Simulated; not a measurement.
# O7As2Mg2, PBE: a self-consistent calculation at fixed positions

Program: an electronic-structure code (development build), plane waves with its own PAW datasets. The cell is strained, with displaced atoms. It was generated, and needn't be a real material.

## Input

Lengths are in Å, energies in eV and positions fractional. Keys for the starting density, mixing and convergence are left out.

```yaml
crystal:
  lattice:
    - [3.349295, 4.272894, 0.05361]
    - [3.332501, -4.259896, 0.030222]
    - [1.100224, -0.010452, -4.582401]
  atoms:
    - { symbol: O, position: [0.396551, 0.052944, 0.299884] }
    - { symbol: O, position: [0.924297, 0.622099, 0.7081] }
    - { symbol: O, position: [0.611363, 0.943914, 0.710821] }
    - { symbol: O, position: [0.067599, 0.417256, 0.285854] }
    - { symbol: As, position: [0.238508, 0.225273, 0.10593] }
    - { symbol: As, position: [0.773763, 0.778464, 0.872518] }
    - { symbol: O, position: [0.394619, 0.39287, 0.75798] }
    - { symbol: O, position: [0.58717, 0.602083, 0.236551] }
    - { symbol: O, position: [0.000442, 0.001043, 0.998342] }
    - { symbol: Mg, position: [0.293179, 0.698118, 0.492142] }
    - { symbol: Mg, position: [0.694787, 0.299635, 0.489714] }
kpoints:
  mp_grid: { grid: [4, 4, 4], shift: [0.0, 0.5, 0.5] }
magnetization:
  spin_polarized: false
scf:
  occupations: { method: fermi_dirac }
  lower_state_search: "off"
hamiltonian:
  pseudopotentials: { kind: paw }
  xc: pbe
basis:
  ecutwfc: 420
```

## Result

- Free energy: -17533.3425 eV per cell, -1593.9402 eV per atom (its zero depends on the PAW datasets)
- Energy extrapolated to zero smearing: -17533.3425 eV per cell
- Valence electrons: 92
- k-points at the start of the run: 32
- Spin: not polarised

Electrons near each atom are the smooth valence density's integral over a sphere (radii in Å: O 0.95, As 1.40, Mg 1.40). The spheres may overlap, only waves up to 11 Å⁻¹ are summed, and the values aren't ionic charges.

| Atom | Electrons |
|---|---|
| O 1 | 5.84 |
| O 2 | 6.02 |
| O 3 | 5.93 |
| O 4 | 5.74 |
| As 5 | 16.19 |
| As 6 | 17.27 |
| O 7 | 5.76 |
| O 8 | 5.70 |
| O 9 | 5.91 |
| Mg 10 | 9.55 |
| Mg 11 | 9.44 |

Long-wave Fourier components of the smooth valence density, as the integral over the cell of the density times exp(-iG·r), in electrons:

| h k l | d, Å | Re | Im |
|---|---|---|---|
| 1 0 0 | 5.192 | -4.71 | -0.37 |
| 0 1 0 | 5.166 | -2.86 | 0.94 |
| 0 0 1 | 4.596 | 1.88 | 0.34 |
| 1 -1 0 | 4.266 | 15.7 | -1.05 |
| 0 1 1 | 3.786 | -6.21 | 0.46 |
| 1 0 1 | 3.781 | -8.21 | 0.46 |
| 1 1 0 | 3.258 | -15.8 | 2.87 |
| 1 0 -1 | 3.179 | 27.7 | -1.92 |
| 0 1 -1 | 3.164 | 26.5 | -2.57 |
| 1 -1 -1 | 3.135 | 34.0 | -2.73 |
| 1 -1 1 | 3.118 | 33.9 | 3.67 |
| 1 1 1 | 2.988 | -35.4 | -2.56 |
| 2 -1 0 | 2.612 | 7.66 | 0.00 |
| 1 -2 0 | 2.602 | 9.61 | -0.18 |

This state isn't known to be the ground state.
